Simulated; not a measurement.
# SO2Ce2Li, PBE: a self-consistent calculation at fixed positions

Program: an electronic-structure code (development build), plane waves with its own PAW datasets. The cell is a crystal's, with a point defect. It was generated, and needn't be a real material.

## Input

Lengths are in Å, energies in eV and positions fractional. Keys for the starting density, mixing and convergence are left out.

```yaml
crystal:
  lattice:
    - [2.120181, 3.67813, 0.015751]
    - [-2.012207, 3.615791, -0.137356]
    - [0.264144, -0.121126, 7.259408]
  atoms:
    - { symbol: S, position: [0.016717, 0.056349, 0.02207] }
    - { symbol: O, position: [0.338588, 0.267581, 0.64909] }
    - { symbol: O, position: [0.735546, 0.602493, 0.358182] }
    - { symbol: Ce, position: [0.291334, 0.402118, 0.299338] }
    - { symbol: Ce, position: [0.603466, 0.662295, 0.740099] }
    - { symbol: Li, position: [0.980223, 0.00168, 0.513486] }
kpoints:
  mp_grid: { grid: [5, 5, 3], shift: [0.0, 0.0, 0.5] }
magnetization:
  spin_polarized: false
scf:
  occupations: { method: fermi_dirac }
  lower_state_search: "off"
hamiltonian:
  pseudopotentials: { kind: paw }
  xc: pbe
basis:
  ecutwfc: 420
```

## Result

- Free energy: -15399.6872 eV per cell, -2566.6145 eV per atom (its zero depends on the PAW datasets)
- Energy extrapolated to zero smearing: -15399.4720 eV per cell
- Valence electrons: 45
- k-points at the start of the run: 38
- Spin: not polarised

Electrons near each atom are the smooth valence density's integral over a sphere (radii in Å: S 1.32, O 0.95, Ce 1.40, Li 1.40). The spheres may overlap, only waves up to 11 Å⁻¹ are summed, and the values aren't ionic charges.

| Atom | Electrons |
|---|---|
| S 1 | 5.29 |
| O 2 | 5.60 |
| O 3 | 5.65 |
| Ce 4 | 9.49 |
| Ce 5 | 9.35 |
| Li 6 | 2.90 |

Long-wave Fourier components of the smooth valence density, as its integral over the cell times exp(-iG·r), in electrons:

| h k l | d, Å | Re | Im |
|---|---|---|---|
| 0 0 1 | 7.241 | -8.04 | 0.10 |
| 1 1 0 | 3.644 | -4.02 | -2.85 |
| 1 0 0 | 3.638 | -3.88 | -1.67 |
| 0 0 2 | 3.621 | -8.07 | 1.58 |
| 0 1 0 | 3.540 | -7.13 | -1.49 |
| 1 0 1 | 3.315 | 2.40 | -4.68 |
| 1 1 -1 | 3.302 | 0.95 | -1.99 |
| 0 1 -1 | 3.287 | 6.72 | -3.14 |
| 1 1 1 | 3.210 | 9.13 | -1.97 |
| 1 0 -1 | 3.190 | 4.39 | 4.97 |
| 0 1 1 | 3.084 | 3.69 | 4.06 |
| 0 1 -2 | 2.640 | 13.5 | 3.80 |
| 1 0 2 | 2.630 | 2.95 | 1.53 |
| 1 1 -2 | 2.615 | 2.94 | 0.60 |

This state isn't known to be the ground state.
